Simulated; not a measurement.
# YbOs2Si2, PBE: a self-consistent calculation at fixed positions

Program: an electronic-structure code (development build), plane waves with its own PAW datasets. The cell is a slab in vacuum. It was generated, and needn't be a real material.

## Input

Lengths are in Å, energies in eV and positions fractional. Keys for the starting density, mixing and convergence are left out.

```yaml
crystal:
  lattice:
    - [5.646685, 0.0, 0.0]
    - [1.501932, -3.850726, 0.0]
    - [0.0, 0.0, 19.8543179]
  atoms:
    - { symbol: Yb, position: [0.292055, 0.842977, 0.57188154] }
    - { symbol: Os, position: [0.693814, 0.162345, 0.52310393] }
    - { symbol: Os, position: [0.54939, 0.738005, 0.42811846] }
    - { symbol: Si, position: [0.332516, 0.318075, 0.45092461] }
    - { symbol: Si, position: [0.907738, 0.576551, 0.50060971] }
kpoints:
  mp_grid: { grid: [4, 5, 1], shift: [0.0, 0.0, 0.0] }
magnetization:
  spin_polarized: false
scf:
  occupations: { method: fermi_dirac }
  lower_state_search: "off"
hamiltonian:
  pseudopotentials: { kind: paw }
  xc: pbe
efield:
  axis: 3
  dipole_correction: true
basis:
  ecutwfc: 420
```

## Result

- Free energy: -37832.2691 eV per cell, -7566.4538 eV per atom (its zero depends on the PAW datasets)
- Energy extrapolated to zero smearing: -37832.1500 eV per cell
- Valence electrons: 64
- k-points at the start of the run: 11
- Spin: not polarised

Electrons near each atom are the smooth valence density's integral over a sphere (radii in Å: Yb 1.40, Os 1.40, Si 1.40). The spheres may overlap, only waves up to 11 Å⁻¹ are summed, and the values aren't ionic charges.

| Atom | Electrons |
|---|---|
| Yb 1 | 21.97 |
| Os 2 | 14.91 |
| Os 3 | 14.83 |
| Si 4 | 3.76 |
| Si 5 | 3.80 |

Long-wave Fourier components of the smooth valence density, as its integral over the cell times exp(-iG·r), in electrons:

| h k l | d, Å | Re | Im |
|---|---|---|---|
| 0 0 1 | 19.854 | -58.8 | 4.54 |
| 0 0 2 | 9.927 | 44.6 | -8.41 |
| 0 0 3 | 6.618 | -25.6 | 11.0 |
| 1 0 0 | 5.261 | -21.5 | -4.24 |
| 1 0 1 | 5.085 | 27.1 | 5.51 |
| 1 0 -1 | 5.085 | 11.7 | 0.00 |
| 0 0 4 | 4.964 | 6.59 | -12.1 |
| 1 0 2 | 4.648 | -27.1 | -3.36 |
| 1 0 -2 | 4.648 | -0.48 | 5.88 |
| 1 0 3 | 4.118 | 21.5 | -1.62 |
| 1 0 -3 | 4.118 | -9.15 | -11.8 |
| 0 0 5 | 3.971 | 8.54 | 11.4 |
| 0 1 0 | 3.851 | 13.0 | 16.2 |
| 1 1 0 | 3.843 | 13.7 | -14.6 |

This state isn't known to be the ground state.
